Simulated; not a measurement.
# Mn2Sb2S4Br2, PBEsol: a self-consistent calculation at fixed positions

Program: an electronic-structure code (development build), plane waves with its own PAW datasets. The cell matches entry 1528449 of the Crystallography Open Database, at 0.991 times its volume per atom.

## Input

Lengths are in Å, energies in eV and positions fractional. Keys for the starting density, mixing and convergence are left out.

```yaml
crystal:
  lattice:
    - [0.0, 3.839632, 0.0]
    - [6.315965, -1.919816, 0.0]
    - [0.166791, 0.0, -9.555498]
  atoms:
    - { symbol: Mn, position: [0.0, 0.0, 0.5] }
    - { symbol: Sb, position: [0.291, 0.582, 0.8094] }
    - { symbol: Sb, position: [0.709, 0.418, 0.1906] }
    - { symbol: S, position: [0.924, 0.848, 0.757] }
    - { symbol: S, position: [0.076, 0.152, 0.243] }
    - { symbol: Br, position: [0.366, 0.732, 0.4299] }
    - { symbol: Br, position: [0.634, 0.268, 0.5701] }
    - { symbol: S, position: [0.36, 0.72, 0.04884] }
    - { symbol: S, position: [0.64, 0.28, 0.95116] }
    - { symbol: Mn, position: [0.0, 0.0, 0.0] }
kpoints:
  mp_grid: { grid: [5, 3, 2], shift: [0.5, 0.5, 0.5] }
magnetization:
  spin_polarized: false
scf:
  occupations: { method: fermi_dirac }
  lower_state_search: "off"
hamiltonian:
  pseudopotentials: { kind: paw }
  xc: pbesol
basis:
  ecutwfc: 420
```

## Result

- Free energy: -29566.5913 eV per cell, -2956.6591 eV per atom (its zero depends on the PAW datasets)
- Energy extrapolated to zero smearing: -29566.3329 eV per cell
- Valence electrons: 98
- k-points at the start of the run: 15
- Spin: not polarised

Electrons near each atom are the smooth valence density's integral over a sphere (radii in Å: Mn 1.40, Sb 1.40, S 1.32, Br 1.40). The spheres may overlap, only waves up to 11 Å⁻¹ are summed, and the values aren't ionic charges.

| Atom | Electrons |
|---|---|
| Mn 1 | 14.06 |
| Sb 2 | 12.96 |
| Sb 3 | 12.96 |
| S 4 | 5.25 |
| S 5 | 5.25 |
| Br 6 | 6.01 |
| Br 7 | 6.01 |
| S 8 | 5.25 |
| S 9 | 5.25 |
| Mn 10 | 14.11 |

Long-wave Fourier components of the smooth valence density, as its integral over the cell times exp(-iG·r), in electrons:

| h k l | d, Å | Re | Im |
|---|---|---|---|
| 0 0 1 | 9.556 | 9.60 | 0.00 |
| 0 1 0 | 6.315 | 7.37 | 0.00 |
| 0 1 1 | 5.311 | -19.4 | 0.00 |
| 0 1 -1 | 5.227 | 3.37 | 0.00 |
| 0 0 2 | 4.778 | 13.1 | 0.00 |
| 0 1 2 | 3.843 | 21.3 | 0.00 |
| 0 1 -2 | 3.779 | 40.3 | 0.00 |
| 1 0 0 | 3.674 | 14.5 | 0.00 |
| 1 -1 0 | 3.674 | 14.5 | 0.00 |
| 1 0 1 | 3.435 | 9.80 | 0.00 |
| 1 -1 -1 | 3.435 | 9.80 | 0.00 |
| 1 0 -1 | 3.423 | -12.0 | 0.00 |
| 1 -1 1 | 3.423 | -12.0 | 0.00 |
| 0 0 3 | 3.185 | -15.4 | 0.00 |

This state isn't known to be the ground state.
